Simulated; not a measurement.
# Tb2Br2O4H4, PBE: a self-consistent calculation at fixed positions

Program: an electronic-structure code (development build), plane waves with its own PAW datasets. The cell is a known structure type with other elements put in, then strained and with its atoms displaced. It was generated, and needn't be a real material.

## Input

Lengths are in Å, energies in eV and positions fractional. Keys for the starting density, mixing and convergence are left out.

```yaml
crystal:
  lattice:
    - [6.160069, 0.019514, 0.023742]
    - [0.011765, 3.746017, 0.05366]
    - [-2.286908, 0.083055, 6.376659]
  atoms:
    - { symbol: Tb, position: [0.29538, 0.252134, 0.120536] }
    - { symbol: Tb, position: [0.70156, 0.753107, 0.878254] }
    - { symbol: Br, position: [0.242339, 0.744981, 0.437231] }
    - { symbol: Br, position: [0.757169, 0.252462, 0.562905] }
    - { symbol: O, position: [0.103038, 0.749079, 0.914137] }
    - { symbol: O, position: [0.900086, 0.250507, 0.084337] }
    - { symbol: H, position: [0.121936, 0.752063, 0.775962] }
    - { symbol: H, position: [0.886537, 0.249114, 0.226537] }
    - { symbol: O, position: [0.564085, 0.752093, 0.166007] }
    - { symbol: O, position: [0.435047, 0.253071, 0.832485] }
    - { symbol: H, position: [0.690328, 0.747623, 0.304194] }
    - { symbol: H, position: [0.314784, 0.252137, 0.699496] }
kpoints:
  mp_grid: { grid: [3, 5, 3], shift: [0.5, 0.5, 0.5] }
magnetization:
  spin_polarized: false
scf:
  occupations: { method: fermi_dirac }
  lower_state_search: "off"
hamiltonian:
  pseudopotentials: { kind: paw }
  xc: pbe
basis:
  ecutwfc: 420
```

## Result

- Free energy: -27788.5657 eV per cell, -2315.7138 eV per atom (its zero depends on the PAW datasets)
- Energy extrapolated to zero smearing: -27787.7647 eV per cell
- Valence electrons: 80
- k-points at the start of the run: 23
- Spin: not polarised

Electrons near each atom are the smooth valence density's integral over a sphere (radii in Å: Tb 1.40, Br 1.40, O 0.95, H 0.66). The spheres may overlap, only waves up to 11 Å⁻¹ are summed, and the values aren't ionic charges.

| Atom | Electrons |
|---|---|
| Tb 1 | 16.78 |
| Tb 2 | 16.78 |
| Br 3 | 6.15 |
| Br 4 | 6.15 |
| O 5 | 5.85 |
| O 6 | 5.84 |
| H 7 | 1.02 |
| H 8 | 0.99 |
| O 9 | 5.83 |
| O 10 | 5.87 |
| H 11 | 0.98 |
| H 12 | 1.09 |

Long-wave Fourier components of the smooth valence density, as its integral over the cell times exp(-iG·r), in electrons:

| h k l | d, Å | Re | Im |
|---|---|---|---|
| 0 0 1 | 6.383 | 28.4 | 0.17 |
| 1 0 0 | 5.806 | -9.56 | -0.23 |
| 1 0 -1 | 5.258 | 11.1 | 0.06 |
| 0 1 0 | 3.745 | -0.18 | -0.01 |
| 1 0 1 | 3.721 | -15.6 | -0.44 |
| 1 0 -2 | 3.301 | 18.5 | 0.07 |
| 0 1 1 | 3.271 | -10.9 | 0.11 |
| 0 0 2 | 3.192 | 3.65 | 0.04 |
| 0 1 -1 | 3.191 | 11.0 | -0.21 |
| 1 1 0 | 3.170 | -15.1 | 0.23 |
| 1 -1 0 | 3.125 | 15.0 | 0.76 |
| 1 -1 -1 | 3.064 | 11.1 | 0.50 |
| 2 0 -1 | 3.055 | -10.8 | -0.26 |
| 1 1 -1 | 3.037 | -11.0 | -0.06 |

This state isn't known to be the ground state.
